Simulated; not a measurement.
# O8Mg2Ag4Ge2, PBE: a self-consistent calculation at fixed positions

Program: an electronic-structure code (development build), plane waves with its own PAW datasets. The cell is a known structure type with other elements put in, at an estimated volume. It was generated, and needn't be a real material.

## Input

Lengths are in Å, energies in eV and positions fractional. Keys for the starting density, mixing and convergence are left out.

```yaml
crystal:
  lattice:
    - [7.102764, 0.0, 0.0]
    - [0.0, 5.591181, 0.0]
    - [0.023535, 0.0, 5.482179]
  atoms:
    - { symbol: O, position: [0.265, 0.773, 0.337] }
    - { symbol: O, position: [0.765, 0.227, 0.837] }
    - { symbol: Mg, position: [0.014, 0.189, 0.004] }
    - { symbol: Mg, position: [0.514, 0.811, 0.504] }
    - { symbol: O, position: [0.737, 0.647, 0.427] }
    - { symbol: O, position: [0.237, 0.353, 0.927] }
    - { symbol: O, position: [0.537, 0.109, 0.391] }
    - { symbol: O, position: [0.037, 0.891, 0.891] }
    - { symbol: Ag, position: [0.75, 0.698, 0.0] }
    - { symbol: Ag, position: [0.25, 0.302, 0.5] }
    - { symbol: Ge, position: [0.261, 0.684, 0.001] }
    - { symbol: Ge, position: [0.761, 0.316, 0.501] }
    - { symbol: O, position: [0.927, 0.167, 0.334] }
    - { symbol: O, position: [0.427, 0.833, 0.834] }
    - { symbol: Ag, position: [0.501, 0.199, 0.012] }
    - { symbol: Ag, position: [0.001, 0.801, 0.512] }
kpoints:
  mp_grid: { grid: [3, 3, 4], shift: [0.5, 0.5, 0.0] }
magnetization:
  spin_polarized: false
scf:
  occupations: { method: fermi_dirac, width: 0.0228 }
  lower_state_search: "off"
hamiltonian:
  pseudopotentials: { kind: paw }
  xc: pbe
basis:
  ecutwfc: 420
```

## Result

- Free energy: -47336.3550 eV per cell, -2958.5222 eV per atom (its zero depends on the PAW datasets)
- Energy extrapolated to zero smearing: -47336.3550 eV per cell
- Valence electrons: 172
- k-points at the start of the run: 14
- Spin: not polarised

Electrons near each atom are the smooth valence density's integral over a sphere (radii in Å: O 0.95, Mg 1.40, Ag 1.40, Ge 1.40). The spheres may overlap, only waves up to 11 Å⁻¹ are summed, and the values aren't ionic charges.

| Atom | Electrons |
|---|---|
| O 1 | 5.64 |
| O 2 | 5.64 |
| Mg 3 | 10.39 |
| Mg 4 | 10.39 |
| O 5 | 5.69 |
| O 6 | 5.69 |
| O 7 | 5.68 |
| O 8 | 5.68 |
| Ag 9 | 17.85 |
| Ag 10 | 17.85 |
| Ge 11 | 13.96 |
| Ge 12 | 13.96 |
| O 13 | 5.77 |
| O 14 | 5.77 |
| Ag 15 | 18.23 |
| Ag 16 | 18.23 |

Long-wave Fourier components of the smooth valence density, as its integral over the cell times exp(-iG·r), in electrons:

| h k l | d, Å | Re | Im |
|---|---|---|---|
| 0 1 0 | 5.591 | 5.83 | 0.00 |
| 1 1 0 | 4.393 | -2.23 | 9.53 |
| 1 -1 0 | 4.393 | 2.23 | -9.53 |
| 1 0 1 | 4.349 | -10.5 | 0.59 |
| 1 0 -1 | 4.331 | -12.7 | -2.40 |
| 0 1 1 | 3.914 | -1.91 | 2.01 |
| 0 1 -1 | 3.914 | 1.91 | 2.01 |
| 2 0 0 | 3.551 | -9.94 | 3.48 |
| 1 1 1 | 3.433 | 0.00 | 3.63 |
| 1 -1 1 | 3.433 | 0.00 | 3.63 |
| 1 1 -1 | 3.424 | 1.46 | 1.04 |
| 1 -1 -1 | 3.424 | 1.46 | 1.04 |
| 2 1 0 | 2.998 | 42.0 | -0.45 |
| 2 -1 0 | 2.998 | 42.0 | -0.45 |

This state isn't known to be the ground state.
